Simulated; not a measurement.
# Tl3Se3As, a composed functional: a self-consistent calculation at fixed positions

Program: an electronic-structure code (development build), plane waves with its own PAW datasets. The cell is strained, with displaced atoms. It was generated, and needn't be a real material.

## Input

Lengths are in Å, energies in eV and positions fractional. Keys for the starting density, mixing and convergence are left out.

```yaml
crystal:
  lattice:
    - [4.897479, 2.852793, 2.378643]
    - [-4.912077, 2.869549, 2.388919]
    - [0.007212, -5.710708, 2.36975]
  atoms:
    - { symbol: Tl, position: [0.203874, 0.219119, 0.591585] }
    - { symbol: Tl, position: [0.596537, 0.218367, 0.204477] }
    - { symbol: Tl, position: [0.205069, 0.5863, 0.209277] }
    - { symbol: Se, position: [0.642246, 0.65648, 0.035876] }
    - { symbol: Se, position: [0.036573, 0.642504, 0.644775] }
    - { symbol: Se, position: [0.651633, 0.047015, 0.659639] }
    - { symbol: As, position: [0.749281, 0.751929, 0.752438] }
kpoints:
  mp_grid: { grid: [4, 4, 4], shift: [0.0, 0.5, 0.5] }
magnetization:
  spin_polarized: false
scf:
  occupations: { method: fermi_dirac }
  lower_state_search: "off"
hamiltonian:
  pseudopotentials: { kind: paw }
  xc: { exchange: r2scan, correlation: pbesol }
basis:
  ecutwfc: 500
```

## Result

- Free energy: -55741.8429 eV per cell, -7963.1204 eV per atom (its zero depends on the PAW datasets)
- Energy extrapolated to zero smearing: -55741.8197 eV per cell
- Valence electrons: 102
- k-points at the start of the run: 32
- Spin: not polarised

Electrons near each atom are the smooth valence density's integral over a sphere (radii in Å: Tl 1.40, Se 1.40, As 1.40). The spheres may overlap, only waves up to 11 Å⁻¹ are summed, and the values aren't ionic charges.

| Atom | Electrons |
|---|---|
| Tl 1 | 11.17 |
| Tl 2 | 11.17 |
| Tl 3 | 11.17 |
| Se 4 | 15.16 |
| Se 5 | 15.13 |
| Se 6 | 15.12 |
| As 7 | 14.48 |

Long-wave Fourier components of the smooth valence density, as the integral over the cell of the density times exp(-iG·r), in electrons:

| h k l | d, Å | Re | Im |
|---|---|---|---|
| 0 1 0 | 5.482 | -7.85 | 16.5 |
| 0 0 1 | 5.476 | -5.49 | 18.4 |
| 1 0 0 | 5.466 | -6.04 | 18.2 |
| 0 1 -1 | 4.945 | 1.76 | 0.08 |
| 1 0 -1 | 4.931 | -0.56 | 1.28 |
| 1 -1 0 | 4.905 | 0.00 | 2.14 |
| 1 1 -1 | 3.680 | 13.1 | 10.0 |
| 1 -1 1 | 3.655 | 12.0 | 9.58 |
| 1 -1 -1 | 3.652 | 13.6 | -7.93 |
| 1 1 0 | 3.298 | -24.4 | 21.1 |
| 0 1 1 | 3.291 | -22.1 | 21.6 |
| 1 0 1 | 3.288 | -26.6 | 20.8 |
| 0 2 -1 | 2.949 | -7.30 | 3.56 |
| 0 1 -2 | 2.946 | -4.72 | -3.35 |

This state isn't known to be the ground state.
